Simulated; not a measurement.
# Li2Te4Ga2, PBEsol: a self-consistent calculation at fixed positions

Program: an electronic-structure code (development build), plane waves with its own PAW datasets. The cell is disordered. It was generated, and needn't be a real material.

## Input

Lengths are in Å, energies in eV and positions fractional. Keys for the starting density, mixing and convergence are left out.

```yaml
crystal:
  lattice:
    - [5.835459, -0.03508, -0.16397]
    - [0.368804, 5.336784, -0.538105]
    - [0.109357, -1.093561, 7.827508]
  atoms:
    - { symbol: Li, position: [0.423371, 0.214889, 0.941764] }
    - { symbol: Li, position: [0.324824, 0.46361, 0.362416] }
    - { symbol: Te, position: [0.896347, 0.235444, 0.145105] }
    - { symbol: Te, position: [0.107556, 0.751892, 0.849637] }
    - { symbol: Te, position: [0.631859, 0.525627, 0.697607] }
    - { symbol: Te, position: [0.53624, 0.7699, 0.116338] }
    - { symbol: Ga, position: [0.136324, 0.193531, 0.621757] }
    - { symbol: Ga, position: [0.867963, 0.777251, 0.419184] }
kpoints:
  mp_grid: { grid: [3, 4, 3], shift: [0.0, 0.5, 0.0] }
magnetization:
  spin_polarized: false
scf:
  occupations: { method: methfessel_paxton, width: 0.102 }
  lower_state_search: "off"
hamiltonian:
  pseudopotentials: { kind: paw }
  xc: pbesol
basis:
  ecutwfc: 420
```

## Result

- Free energy: -35498.6180 eV per cell, -4437.3273 eV per atom (its zero depends on the PAW datasets)
- Energy extrapolated to zero smearing: -35498.6175 eV per cell
- Valence electrons: 96
- k-points at the start of the run: 18
- Spin: not polarised

Electrons near each atom are the smooth valence density's integral over a sphere (radii in Å: Li 1.40, Te 1.40, Ga 1.40). The spheres may overlap, only waves up to 11 Å⁻¹ are summed, and the values aren't ionic charges.

| Atom | Electrons |
|---|---|
| Li 1 | 2.42 |
| Li 2 | 2.36 |
| Te 3 | 13.96 |
| Te 4 | 13.92 |
| Te 5 | 13.97 |
| Te 6 | 13.99 |
| Ga 7 | 11.60 |
| Ga 8 | 11.59 |

Long-wave Fourier components of the smooth valence density, as the integral over the cell of the density times exp(-iG·r), in electrons:

| h k l | d, Å | Re | Im |
|---|---|---|---|
| 0 0 1 | 7.682 | 5.03 | 5.72 |
| 1 0 0 | 5.825 | 11.0 | 9.39 |
| 0 1 0 | 5.215 | -5.89 | 12.8 |
| 0 1 -1 | 4.881 | 4.49 | 14.9 |
| 1 0 1 | 4.647 | 6.62 | -0.04 |
| 1 0 -1 | 4.636 | -21.1 | -3.12 |
| 1 1 0 | 4.015 | 5.48 | -17.5 |
| 0 1 1 | 3.908 | 2.48 | -4.95 |
| 1 1 -1 | 3.854 | 12.1 | -12.3 |
| 0 0 2 | 3.841 | -7.06 | -16.5 |
| 1 -1 0 | 3.767 | 16.7 | 2.61 |
| 1 -1 1 | 3.638 | 0.91 | 18.4 |
| 0 1 -2 | 3.512 | 34.0 | 1.68 |
| 1 1 1 | 3.322 | 10.1 | 1.60 |

This state isn't known to be the ground state.
